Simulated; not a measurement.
# O2Bi2Cl2, r2SCAN: a self-consistent calculation at fixed positions

Program: an electronic-structure code (development build), plane waves with its own PAW datasets. The cell is a crystal's, with a point defect. It was generated, and needn't be a real material.

## Input

Lengths are in Å, energies in eV and positions fractional. Keys for the starting density, mixing and convergence are left out.

```yaml
crystal:
  lattice:
    - [3.93248, 0.044012, 0.070145]
    - [0.044012, 4.045096, -0.054906]
    - [0.132896, -0.104026, 7.480023]
  atoms:
    - { symbol: O, position: [0.029294, 0.512179, 0.153502] }
    - { symbol: Bi, position: [0.510456, 0.970796, 0.844] }
    - { symbol: Bi, position: [0.984443, 0.027763, 0.003425] }
    - { symbol: O, position: [0.488787, 0.553132, 0.008221] }
    - { symbol: Cl, position: [0.988391, 0.517243, 0.621026] }
    - { symbol: Cl, position: [0.486547, 0.007753, 0.357862] }
kpoints:
  mp_grid: { grid: [5, 5, 3], shift: [0.5, 0.0, 0.5] }
magnetization:
  spin_polarized: false
scf:
  occupations: { method: gaussian, width: 0.0181 }
  lower_state_search: "off"
hamiltonian:
  pseudopotentials: { kind: paw }
  xc: r2scan
basis:
  ecutwfc: 500
```

## Result

- Free energy: -28114.3569 eV per cell, -4685.7262 eV per atom (its zero depends on the PAW datasets)
- Energy extrapolated to zero smearing: -28114.3564 eV per cell
- Valence electrons: 56
- k-points at the start of the run: 38
- Spin: not polarised

Electrons near each atom are the smooth valence density's integral over a sphere (radii in Å: O 0.95, Bi 1.40, Cl 1.28). The spheres may overlap, only waves up to 11 Å⁻¹ are summed, and the values aren't ionic charges.

| Atom | Electrons |
|---|---|
| O 1 | 5.37 |
| Bi 2 | 13.45 |
| Bi 3 | 13.32 |
| O 4 | 5.54 |
| Cl 5 | 6.10 |
| Cl 6 | 6.02 |

Long-wave Fourier components of the smooth valence density, as the integral over the cell of the density times exp(-iG·r), in electrons:

| h k l | d, Å | Re | Im |
|---|---|---|---|
| 0 0 1 | 7.474 | 20.8 | 4.94 |
| 0 1 0 | 4.043 | 9.90 | 2.46 |
| 1 0 0 | 3.930 | -0.23 | 0.31 |
| 0 0 2 | 3.737 | 8.28 | 3.37 |
| 0 1 -1 | 3.599 | 8.78 | -4.37 |
| 1 0 1 | 3.531 | -0.32 | -4.66 |
| 0 1 1 | 3.515 | 5.59 | 6.22 |
| 1 0 -1 | 3.428 | 3.00 | 5.36 |
| 1 1 0 | 2.851 | -6.37 | -1.44 |
| 1 -1 0 | 2.786 | -6.42 | 4.80 |
| 0 1 -2 | 2.784 | 1.52 | -17.2 |
| 1 0 2 | 2.758 | 4.36 | -15.6 |
| 0 1 2 | 2.707 | 0.85 | 15.8 |
| 1 1 1 | 2.669 | 9.82 | -4.05 |

This state isn't known to be the ground state.
